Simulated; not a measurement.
# Se4CrNb2, a composed functional: a self-consistent calculation at fixed positions

Program: an electronic-structure code (development build), plane waves with its own PAW datasets. The cell is a slab in vacuum. It was generated, and needn't be a real material.

## Input

Lengths are in Å, energies in eV and positions fractional. Keys for the starting density, mixing and convergence are left out.

```yaml
crystal:
  lattice:
    - [6.255397, 0.0, 0.0]
    - [-3.187258, -6.471885, 0.0]
    - [0.0, 0.0, 19.52085268]
  atoms:
    - { symbol: Se, position: [0.950473, 0.233193, 0.4354318] }
    - { symbol: Se, position: [0.960764, 0.580641, 0.5645682] }
    - { symbol: Cr, position: [0.960025, 0.910327, 0.50037826], spin: 3.0 }
    - { symbol: Se, position: [0.525374, 0.734038, 0.48110735] }
    - { symbol: Se, position: [0.406295, 0.104872, 0.51651185] }
    - { symbol: Nb, position: [0.246033, 0.377283, 0.5391542], spin: 1.0 }
    - { symbol: Nb, position: [0.643635, 0.425726, 0.45255215], spin: 1.0 }
kpoints:
  mp_grid: { grid: [3, 3, 1], shift: [0.0, 0.5, 0.0] }
magnetization:
  spin_polarized: true
scf:
  occupations: { method: gaussian, width: 0.0282 }
hamiltonian:
  pseudopotentials: { kind: paw }
  xc: { exchange: { pbe: 0.38, rpw86: 0.62 }, correlation: lyp }
efield:
  axis: 3
  dipole_correction: true
basis:
  ecutwfc: 420
```

## Result

- Free energy: -34502.7282 eV per cell, -4928.9612 eV per atom (its zero depends on the PAW datasets)
- Energy extrapolated to zero smearing: -34502.7281 eV per cell
- Valence electrons: 104
- k-points at the start of the run: 5
- Spin: collinear
- Total spin moment of the cell: about 6.0 μB

Electrons near each atom are the smooth valence density's integral over a sphere (radii in Å: Se 1.40, Cr 1.40, Nb 1.40). The spheres may overlap, only waves up to 11 Å⁻¹ are summed, and the values aren't ionic charges. The spin moments are the program's own, from other spheres that don't overlap.

| Atom | Electrons | Spin moment, μB |
|---|---|---|
| Se 1 | 14.98 | -0.01 |
| Se 2 | 14.94 | -0.03 |
| Cr 3 | 13.05 | 3.27 |
| Se 4 | 15.07 | -0.01 |
| Se 5 | 15.16 | -0.01 |
| Nb 6 | 11.19 | 0.61 |
| Nb 7 | 11.19 | 0.72 |

Long-wave Fourier components of the smooth valence density, as its integral over the cell times exp(-iG·r), in electrons:

| h k l | d, Å | Re | Im |
|---|---|---|---|
| 0 0 1 | 19.521 | -98.9 | -0.83 |
| 0 0 2 | 9.760 | 85.0 | 1.45 |
| 0 0 3 | 6.507 | -65.4 | -1.71 |
| 0 1 0 | 6.472 | -8.10 | -7.61 |
| 0 1 1 | 6.143 | 0.95 | 3.19 |
| 0 1 -1 | 6.143 | 11.9 | 9.82 |
| 1 -1 0 | 5.652 | 6.58 | -1.84 |
| 1 0 0 | 5.612 | 7.03 | 2.96 |
| 1 -1 1 | 5.429 | 0.43 | -0.80 |
| 1 -1 -1 | 5.429 | -15.0 | 4.73 |
| 0 1 2 | 5.394 | 7.42 | 2.22 |
| 0 1 -2 | 5.394 | -11.2 | -9.18 |
| 1 0 1 | 5.393 | 0.88 | 0.16 |
| 1 0 -1 | 5.393 | -11.3 | -4.74 |

This state isn't known to be the ground state.
